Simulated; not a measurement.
# Ge2Rh2, r2SCAN: a self-consistent calculation at fixed positions

Program: an electronic-structure code (development build), plane waves with its own PAW datasets. The cell is a crystal's, with a point defect. It was generated, and needn't be a real material.

## Input

Lengths are in Å, energies in eV and positions fractional. Keys for the starting density, mixing and convergence are left out.

```yaml
crystal:
  lattice:
    - [0.022999, 4.214859, 0.011927]
    - [4.262626, 0.022999, 0.018368]
    - [2.121009, 2.104772, -4.992264]
  atoms:
    - { symbol: Ge, position: [0.401037, 0.429742, 0.219497] }
    - { symbol: Ge, position: [0.610424, 0.645766, 0.78999] }
    - { symbol: Rh, position: [0.730945, 0.259505, 0.483767] }
    - { symbol: Rh, position: [0.21748, 0.820353, 0.493849] }
kpoints:
  mp_grid: { grid: [5, 5, 4], shift: [0.5, 0.5, 0.5] }
magnetization:
  spin_polarized: false
scf:
  occupations: { method: fermi_dirac, width: 0.0375 }
  lower_state_search: "off"
hamiltonian:
  pseudopotentials: { kind: paw }
  xc: r2scan
basis:
  ecutwfc: 500
```

## Result

- Free energy: -21435.6456 eV per cell, -5358.9114 eV per atom (its zero depends on the PAW datasets)
- Energy extrapolated to zero smearing: -21435.6413 eV per cell
- Valence electrons: 62
- k-points at the start of the run: 50
- Spin: not polarised

Electrons near each atom are the smooth valence density's integral over a sphere (radii in Å: Ge 1.40, Rh 1.40). The spheres may overlap, only waves up to 11 Å⁻¹ are summed, and the values aren't ionic charges.

| Atom | Electrons |
|---|---|
| Ge 1 | 13.38 |
| Ge 2 | 13.21 |
| Rh 3 | 16.23 |
| Rh 4 | 16.18 |

Long-wave Fourier components of the smooth valence density, as its integral over the cell times exp(-iG·r), in electrons:

| h k l | d, Å | Re | Im |
|---|---|---|---|
| 0 0 1 | 5.007 | -23.2 | -2.17 |
| 0 1 0 | 3.934 | -11.8 | 2.78 |
| 0 1 1 | 3.910 | -22.1 | 5.55 |
| 1 0 0 | 3.892 | -16.2 | 0.79 |
| 1 0 1 | 3.877 | -17.0 | 1.04 |
| 1 1 1 | 3.013 | -2.62 | -5.44 |
| 1 -1 0 | 2.981 | -0.05 | -4.49 |
| 0 1 -1 | 2.639 | 4.87 | -0.70 |
| 1 0 -1 | 2.624 | 6.16 | -0.21 |
| 0 1 2 | 2.617 | 12.2 | -2.77 |
| 1 0 2 | 2.610 | 7.65 | -0.88 |
| 1 1 0 | 2.593 | 22.3 | -2.72 |
| 1 1 2 | 2.570 | 21.5 | -0.24 |
| 1 -1 1 | 2.564 | 19.4 | 8.99 |

This state isn't known to be the ground state.
